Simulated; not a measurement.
# Er2Te4, r2SCAN +U: a self-consistent calculation at fixed positions

Program: an electronic-structure code (development build), plane waves with its own PAW datasets. The cell is a known structure type with other elements put in, at an estimated volume. It was generated, and needn't be a real material.

## Input

Lengths are in Å, energies in eV and positions fractional. Keys for the starting density, mixing and convergence are left out.

```yaml
crystal:
  lattice:
    - [3.70688388, 2.27463416, -5.23263905]
    - [3.71053867, -2.27463416, 0.0]
    - [3.71419345, 2.27463416, 5.23263905]
  atoms:
    - { symbol: Er, position: [0.0, 0.0, 0.0], spin: 3.0 }
    - { symbol: Er, position: [0.5, 0.0, 0.5], spin: 3.0 }
    - { symbol: Te, position: [0.2003, 0.6884, 0.4881] }
    - { symbol: Te, position: [0.7003, 0.6884, 0.9881] }
    - { symbol: Te, position: [0.2997, 0.3116, 0.0119] }
    - { symbol: Te, position: [0.7997, 0.3116, 0.5119] }
kpoints:
  mp_grid: { grid: [3, 5, 3], shift: [0.5, 0.0, 0.5] }
magnetization:
  spin_polarized: true
scf:
  occupations: { method: fermi_dirac, width: 0.0163 }
hamiltonian:
  pseudopotentials: { kind: paw }
  xc: r2scan
  hubbard:
    projectors: all-electron-ortho-atomic
    sites: [{ species: Er, l: f, u_eff: 3.43 }]
basis:
  ecutwfc: 500
```

## Result

- Free energy: -52183.1991 eV per cell, -8697.1998 eV per atom (its zero depends on the PAW datasets)
- Energy extrapolated to zero smearing: -52183.1965 eV per cell
- Valence electrons: 108
- k-points at the start of the run: 23
- Spin: collinear
- Total spin moment of the cell: about 6.3 μB

Electrons near each atom are the smooth valence density's integral over a sphere (radii in Å: Er 1.40, Te 1.40). The spheres may overlap, only waves up to 11 Å⁻¹ are summed, and the values aren't ionic charges. The spin moments are the program's own, from other spheres that don't overlap.

| Atom | Electrons | Spin moment, μB |
|---|---|---|
| Er 1 | 19.89 | 3.02 |
| Er 2 | 19.89 | 3.02 |
| Te 3 | 14.25 | 0.03 |
| Te 4 | 14.25 | 0.03 |
| Te 5 | 14.25 | 0.03 |
| Te 6 | 14.25 | 0.03 |

Long-wave Fourier components of the smooth valence density, as the integral over the cell of the density times exp(-iG·r), in electrons:

| h k l | d, Å | Re | Im |
|---|---|---|---|
| 1 0 -1 | 5.233 | 24.8 | 0.00 |
| 0 1 0 | 3.878 | 15.8 | 0.00 |
| 1 0 1 | 3.878 | 15.8 | 0.00 |
| 1 1 1 | 3.711 | 0.58 | 0.00 |
| 1 -1 -1 | 3.116 | 68.0 | 0.00 |
| 0 0 2 | 3.116 | 68.0 | 0.00 |
| 1 1 -1 | 3.115 | -2.34 | 0.00 |
| 2 0 0 | 3.115 | -2.36 | 0.00 |
| 0 1 2 | 3.028 | 9.40 | 0.00 |
| 2 1 0 | 3.026 | 60.6 | 0.00 |
| 2 0 -2 | 2.616 | -3.48 | 0.00 |
| 1 -1 1 | 2.275 | 51.2 | 0.00 |
| 1 2 1 | 2.173 | 46.1 | 0.00 |
| 2 1 2 | 2.173 | 46.1 | 0.00 |

This state isn't known to be the ground state. An open f shell has many self-consistent states, and a run often ends in a higher one.
